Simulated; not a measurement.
# BiRb2NaSb6, PBE0: a self-consistent calculation at fixed positions

Program: an electronic-structure code (development build), plane waves with its own PAW datasets. The cell is a known structure type with other elements put in, at an estimated volume. It was generated, and needn't be a real material.

## Input

Lengths are in Å, energies in eV and positions fractional. Keys for the starting density, mixing and convergence are left out.

```yaml
crystal:
  lattice:
    - [0.0, 5.203522, 5.203522]
    - [5.203522, 0.0, 5.203522]
    - [5.203522, 5.203522, 0.0]
  atoms:
    - { symbol: Bi, position: [0.0, 0.0, 0.0] }
    - { symbol: Rb, position: [0.25, 0.25, 0.25] }
    - { symbol: Rb, position: [0.75, 0.75, 0.75] }
    - { symbol: Na, position: [0.5, 0.5, 0.5] }
    - { symbol: Sb, position: [0.76, 0.24, 0.24] }
    - { symbol: Sb, position: [0.24, 0.76, 0.24] }
    - { symbol: Sb, position: [0.24, 0.76, 0.76] }
    - { symbol: Sb, position: [0.76, 0.24, 0.76] }
    - { symbol: Sb, position: [0.24, 0.24, 0.76] }
    - { symbol: Sb, position: [0.76, 0.76, 0.24] }
kpoints:
  mp_grid: { grid: [2, 2, 2], shift: [0, 0, 0] }
magnetization:
  spin_polarized: false
scf:
  occupations: { method: fermi_dirac }
hamiltonian:
  pseudopotentials: { kind: paw }
  xc: pbe0
basis:
  ecutwfc: 420
```

## Result

The hybrid ran on the mesh above. Its free energy and density were then corrected to a 3×3×3 mesh, by adding the change that a PBE run showed between the two meshes.

- Free energy: -59339.3681 eV per cell, -5933.9368 eV per atom (its zero depends on the PAW datasets)
- Valence electrons: 132
- k-points at the start of the run: 3
- Spin: not polarised

Electrons near each atom are the smooth valence density's integral over a sphere (radii in Å: Bi 1.40, Rb 1.40, Na 1.40, Sb 1.40). The spheres may overlap, only waves up to 11 Å⁻¹ are summed, and the values aren't ionic charges.

| Atom | Electrons |
|---|---|
| Bi 1 | 13.80 |
| Rb 2 | 7.50 |
| Rb 3 | 7.50 |
| Na 4 | 8.78 |
| Sb 5 | 13.19 |
| Sb 6 | 13.19 |
| Sb 7 | 13.19 |
| Sb 8 | 13.19 |
| Sb 9 | 13.19 |
| Sb 10 | 13.19 |

Long-wave Fourier components of the smooth valence density, as its integral over the cell times exp(-iG·r), in electrons:

| h k l | d, Å | Re | Im |
|---|---|---|---|
| 0 0 1 | 6.008 | 9.09 | 0.00 |
| 0 1 0 | 6.008 | 9.09 | 0.00 |
| 1 0 0 | 6.008 | 9.09 | 0.00 |
| 1 1 1 | 6.008 | 9.09 | 0.00 |
| 0 1 1 | 5.204 | 30.9 | 0.00 |
| 1 0 1 | 5.204 | 30.9 | 0.00 |
| 1 1 0 | 5.204 | 30.9 | 0.00 |
| 0 1 -1 | 3.679 | 6.69 | 0.00 |
| 1 0 -1 | 3.679 | 6.69 | 0.00 |
| 1 1 2 | 3.679 | 6.69 | 0.00 |
| 1 2 1 | 3.679 | 6.69 | 0.00 |
| 1 -1 0 | 3.679 | 6.69 | 0.00 |
| 2 1 1 | 3.679 | 6.69 | 0.00 |
| 0 1 2 | 3.138 | 0.41 | 0.00 |

This state isn't known to be the ground state.
